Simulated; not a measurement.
# HgYb, a composed functional: a self-consistent calculation at fixed positions

Program: an electronic-structure code (development build), plane waves with its own PAW datasets. The cell is strained, with displaced atoms. It was generated, and needn't be a real material.

## Input

Lengths are in Å, energies in eV and positions fractional. Keys for the starting density, mixing and convergence are left out.

```yaml
crystal:
  lattice:
    - [3.732372, -0.00539, -0.014995]
    - [-0.00539, 3.739162, 0.00264]
    - [-0.014995, 0.00264, 3.760952]
  atoms:
    - { symbol: Hg, position: [0.989534, 0.983158, 0.978399] }
    - { symbol: Yb, position: [0.459026, 0.478534, 0.509637] }
kpoints:
  mp_grid: { grid: [3, 3, 3], shift: [0, 0, 0] }
magnetization:
  spin_polarized: false
scf:
  occupations: { method: fermi_dirac }
hamiltonian:
  pseudopotentials: { kind: paw }
  xc: { exchange: pbe, correlation: pbe, exx: { coeff: 0.133 } }
basis:
  ecutwfc: 420
```

## Result

The hybrid ran on the mesh above. Its free energy and density were then corrected to a 5×5×5 mesh, by adding the change that a PBE run showed between the two meshes.

- Free energy: -27607.7064 eV per cell, -13803.8532 eV per atom (its zero depends on the PAW datasets)
- Valence electrons: 44
- k-points at the start of the run: 14
- Spin: not polarised

Electrons near each atom are the smooth valence density's integral over a sphere (radii in Å: Hg 1.40, Yb 1.40). The spheres may overlap, only waves up to 11 Å⁻¹ are summed, and the values aren't ionic charges.

| Atom | Electrons |
|---|---|
| Hg 1 | 18.65 |
| Yb 2 | 22.07 |

Long-wave Fourier components of the smooth valence density, as the integral over the cell of the density times exp(-iG·r), in electrons:

| h k l | d, Å | Re | Im |
|---|---|---|---|
| 0 0 1 | 3.761 | -3.90 | 3.12 |
| 0 1 0 | 3.739 | -3.71 | -0.93 |
| 1 0 0 | 3.732 | -3.22 | -3.74 |
| 1 0 -1 | 2.660 | 25.6 | 3.99 |
| 0 1 1 | 2.654 | 26.0 | 3.80 |
| 0 1 -1 | 2.650 | 26.1 | 2.62 |
| 1 -1 0 | 2.645 | 26.2 | 1.42 |
| 1 0 1 | 2.639 | 25.8 | 5.20 |
| 1 1 0 | 2.638 | 24.9 | 7.70 |
| 1 -1 -1 | 2.171 | -4.32 | -3.91 |
| 1 1 -1 | 2.164 | -3.09 | -5.41 |
| 1 -1 1 | 2.157 | -4.38 | 0.02 |
| 1 1 1 | 2.155 | -4.06 | -1.62 |
| 0 0 2 | 1.880 | 17.8 | 0.53 |

This state isn't known to be the ground state.
